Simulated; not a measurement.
# Ni2AlGd2, PBE +U: a self-consistent calculation at fixed positions

Program: an electronic-structure code (development build), plane waves with its own PAW datasets. The cell is a known structure type with other elements put in, then strained and with its atoms displaced. It was generated, and needn't be a real material.

## Input

Lengths are in Å, energies in eV and positions fractional. Keys for the starting density, mixing and convergence are left out.

```yaml
crystal:
  lattice:
    - [-1.941681, 2.76583, 4.421139]
    - [4.040392, 0.020784, 0.062053]
    - [1.969571, 2.773193, -4.412486]
  atoms:
    - { symbol: Ni, position: [0.718387, 0.523694, 0.713327] }
    - { symbol: Ni, position: [0.278063, 0.501655, 0.276423] }
    - { symbol: Al, position: [0.000394, 0.994381, 0.011744] }
    - { symbol: Gd, position: [0.299454, 0.792332, 0.700205] }
    - { symbol: Gd, position: [0.716467, 0.221148, 0.296567] }
kpoints:
  mp_grid: { grid: [4, 5, 4], shift: [0.0, 0.0, 0.5] }
magnetization:
  spin_polarized: true
scf:
  occupations: { method: fermi_dirac }
hamiltonian:
  pseudopotentials: { kind: paw }
  xc: pbe
  hubbard:
    projectors: all-electron-ortho-atomic
    sites:
      - { species: Gd, l: f, u_eff: 5.89 }
      - { species: Ni, l: d, u_eff: 4.78 }
basis:
  ecutwfc: 420
```

## Result

- Free energy: -30879.1193 eV per cell, -6175.8239 eV per atom (its zero depends on the PAW datasets)
- Energy extrapolated to zero smearing: -30879.0565 eV per cell
- Valence electrons: 75
- k-points at the start of the run: 40
- Spin: collinear
- Total spin moment of the cell: about 14.8 μB

Electrons near each atom are the smooth valence density's integral over a sphere (radii in Å: Ni 1.38, Al 1.40, Gd 1.40). The spheres may overlap, only waves up to 11 Å⁻¹ are summed, and the values aren't ionic charges. The spin moments are the program's own, from other spheres that don't overlap.

| Atom | Electrons | Spin moment, μB |
|---|---|---|
| Ni 1 | 17.71 | -0.10 |
| Ni 2 | 17.74 | -0.09 |
| Al 3 | 2.14 | 0.00 |
| Gd 4 | 15.69 | 7.13 |
| Gd 5 | 15.69 | 7.16 |

Long-wave Fourier components of the smooth valence density, as its integral over the cell times exp(-iG·r), in electrons:

| h k l | d, Å | Re | Im |
|---|---|---|---|
| 1 0 0 | 4.707 | -11.5 | 0.29 |
| 0 0 1 | 4.695 | -13.0 | -0.42 |
| 1 0 -1 | 4.446 | 10.3 | 0.83 |
| 0 1 0 | 3.719 | -23.4 | 2.21 |
| 1 -1 -1 | 3.637 | -20.7 | -1.85 |
| 0 1 1 | 3.279 | -17.8 | 0.51 |
| 1 -1 0 | 3.248 | -14.2 | 0.80 |
| 1 0 1 | 2.769 | -4.75 | -1.86 |
| 1 1 0 | 2.672 | 19.7 | -1.71 |
| 0 1 -1 | 2.651 | 22.9 | -1.56 |
| 2 0 -1 | 2.617 | 9.01 | -1.41 |
| 1 0 -2 | 2.610 | 8.73 | -0.66 |
| 1 -1 -2 | 2.607 | 18.2 | -0.28 |
| 2 -1 -1 | 2.595 | 21.2 | -0.56 |

This state isn't known to be the ground state.
